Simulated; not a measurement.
# Na6Nb2O6N2, r2SCAN: a self-consistent calculation at fixed positions

Program: an electronic-structure code (development build), plane waves with its own PAW datasets. The cell is a known structure type with other elements put in, at an estimated volume. It was generated, and needn't be a real material.

## Input

Lengths are in Å, energies in eV and positions fractional. Keys for the starting density, mixing and convergence are left out.

```yaml
crystal:
  lattice:
    - [7.291843, 0.0, 0.0]
    - [0.0, 6.28908, 0.0]
    - [0.0, 0.0, 5.674039]
  atoms:
    - { symbol: Na, position: [0.244, 0.3277, 0.984] }
    - { symbol: Na, position: [0.256, 0.6723, 0.484] }
    - { symbol: Na, position: [0.756, 0.3277, 0.984] }
    - { symbol: Na, position: [0.744, 0.6723, 0.484] }
    - { symbol: Nb, position: [0.0, 0.8257, 0.0] }
    - { symbol: Nb, position: [0.5, 0.1743, 0.5] }
    - { symbol: O, position: [0.2056, 0.6902, 0.8975] }
    - { symbol: O, position: [0.2944, 0.3098, 0.3975] }
    - { symbol: O, position: [0.7944, 0.6902, 0.8975] }
    - { symbol: O, position: [0.7056, 0.3098, 0.3975] }
    - { symbol: Na, position: [0.5, 0.8386, 0.981] }
    - { symbol: Na, position: [0.0, 0.1614, 0.481] }
    - { symbol: "N", position: [0.5, 0.173, 0.8194] }
    - { symbol: "N", position: [0.0, 0.827, 0.3194] }
    - { symbol: O, position: [0.0, 0.101, 0.8975] }
    - { symbol: O, position: [0.5, 0.899, 0.3975] }
kpoints:
  mp_grid: { grid: [3, 3, 3], shift: [0.5, 0.5, 0.0] }
magnetization:
  spin_polarized: false
scf:
  occupations: { method: fermi_dirac }
  lower_state_search: "off"
hamiltonian:
  pseudopotentials: { kind: paw }
  xc: r2scan
basis:
  ecutwfc: 500
```

## Result

- Free energy: -22250.1231 eV per cell, -1390.6327 eV per atom (its zero depends on the PAW datasets)
- Energy extrapolated to zero smearing: -22249.8994 eV per cell
- Valence electrons: 126
- k-points at the start of the run: 8
- Spin: not polarised

Electrons near each atom are the smooth valence density's integral over a sphere (radii in Å: Na 1.40, Nb 1.40, O 0.95, N 1.02). The spheres may overlap, only waves up to 11 Å⁻¹ are summed, and the values aren't ionic charges.

| Atom | Electrons |
|---|---|
| Na 1 | 8.40 |
| Na 2 | 8.40 |
| Na 3 | 8.40 |
| Na 4 | 8.40 |
| Nb 5 | 12.95 |
| Nb 6 | 12.95 |
| O 7 | 5.76 |
| O 8 | 5.76 |
| O 9 | 5.76 |
| O 10 | 5.76 |
| Na 11 | 8.37 |
| Na 12 | 8.37 |
| N 13 | 4.88 |
| N 14 | 4.88 |
| O 15 | 5.76 |
| O 16 | 5.76 |

Long-wave Fourier components of the smooth valence density, as its integral over the cell times exp(-iG·r), in electrons:

| h k l | d, Å | Re | Im |
|---|---|---|---|
| 0 1 0 | 6.289 | 8.49 | 0.00 |
| 1 1 0 | 4.762 | 0.00 | 9.90 |
| 1 -1 0 | 4.762 | 0.00 | -9.90 |
| 1 0 1 | 4.478 | 14.2 | 0.50 |
| 1 0 -1 | 4.478 | 14.2 | -0.50 |
| 0 1 1 | 4.213 | -0.09 | 9.66 |
| 0 1 -1 | 4.213 | 0.09 | 9.66 |
| 1 1 1 | 3.648 | 2.60 | -0.68 |
| 1 1 -1 | 3.648 | 2.60 | 0.68 |
| 1 -1 1 | 3.648 | 2.60 | -0.68 |
| 1 -1 -1 | 3.648 | 2.60 | 0.68 |
| 2 0 0 | 3.646 | 2.54 | 0.00 |
| 2 1 0 | 3.154 | 43.5 | 0.00 |
| 2 -1 0 | 3.154 | 43.5 | 0.00 |

This state isn't known to be the ground state.
